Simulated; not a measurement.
# Zn2FSb2, PBE: a self-consistent calculation at fixed positions

Program: an electronic-structure code (development build), plane waves with its own PAW datasets. The cell is a known structure type with other elements put in, then strained and with its atoms displaced. It was generated, and needn't be a real material.

## Input

Lengths are in Å, energies in eV and positions fractional. Keys for the starting density, mixing and convergence are left out.

```yaml
crystal:
  lattice:
    - [2.047214, 3.472088, 0.020372]
    - [-2.118757, 3.513394, 0.089603]
    - [-0.118709, 0.108871, 7.248323]
  atoms:
    - { symbol: Zn, position: [0.344344, 0.322262, 0.642631] }
    - { symbol: Zn, position: [0.637876, 0.653092, 0.354496] }
    - { symbol: F, position: [0.004349, 0.989544, 0.991906] }
    - { symbol: Sb, position: [0.336577, 0.325203, 0.281633] }
    - { symbol: Sb, position: [0.652233, 0.682737, 0.727897] }
kpoints:
  mp_grid: { grid: [5, 5, 3], shift: [0.5, 0.0, 0.0] }
magnetization:
  spin_polarized: false
scf:
  occupations: { method: fermi_dirac }
  lower_state_search: "off"
hamiltonian:
  pseudopotentials: { kind: paw }
  xc: pbe
basis:
  ecutwfc: 420
```

## Result

- Free energy: -20412.4299 eV per cell, -4082.4860 eV per atom (its zero depends on the PAW datasets)
- Energy extrapolated to zero smearing: -20412.3939 eV per cell
- Valence electrons: 61
- k-points at the start of the run: 38
- Spin: not polarised

Electrons near each atom are the smooth valence density's integral over a sphere (radii in Å: Zn 1.40, F 0.96, Sb 1.40). The spheres may overlap, only waves up to 11 Å⁻¹ are summed, and the values aren't ionic charges.

| Atom | Electrons |
|---|---|
| Zn 1 | 11.69 |
| Zn 2 | 11.71 |
| F 3 | 6.58 |
| Sb 4 | 13.30 |
| Sb 5 | 13.19 |

Long-wave Fourier components of the smooth valence density, as its integral over the cell times exp(-iG·r), in electrons:

| h k l | d, Å | Re | Im |
|---|---|---|---|
| 0 0 1 | 7.243 | -11.4 | 0.35 |
| 0 0 2 | 3.621 | -17.5 | 1.67 |
| 0 1 0 | 3.607 | -12.0 | -0.15 |
| 1 0 0 | 3.546 | -16.0 | -1.19 |
| 1 1 0 | 3.491 | -11.1 | -0.77 |
| 0 1 1 | 3.287 | 7.82 | 3.04 |
| 1 0 -1 | 3.200 | 18.4 | 0.45 |
| 1 1 1 | 3.183 | 14.5 | -1.05 |
| 0 1 -1 | 3.174 | 17.2 | -0.28 |
| 1 0 1 | 3.169 | 9.54 | 1.19 |
| 1 1 -1 | 3.108 | 8.36 | 1.43 |
| 0 1 2 | 2.614 | 5.08 | -1.17 |
| 1 1 2 | 2.552 | 22.9 | 2.84 |
| 1 0 -2 | 2.549 | 22.5 | 0.22 |

This state isn't known to be the ground state.
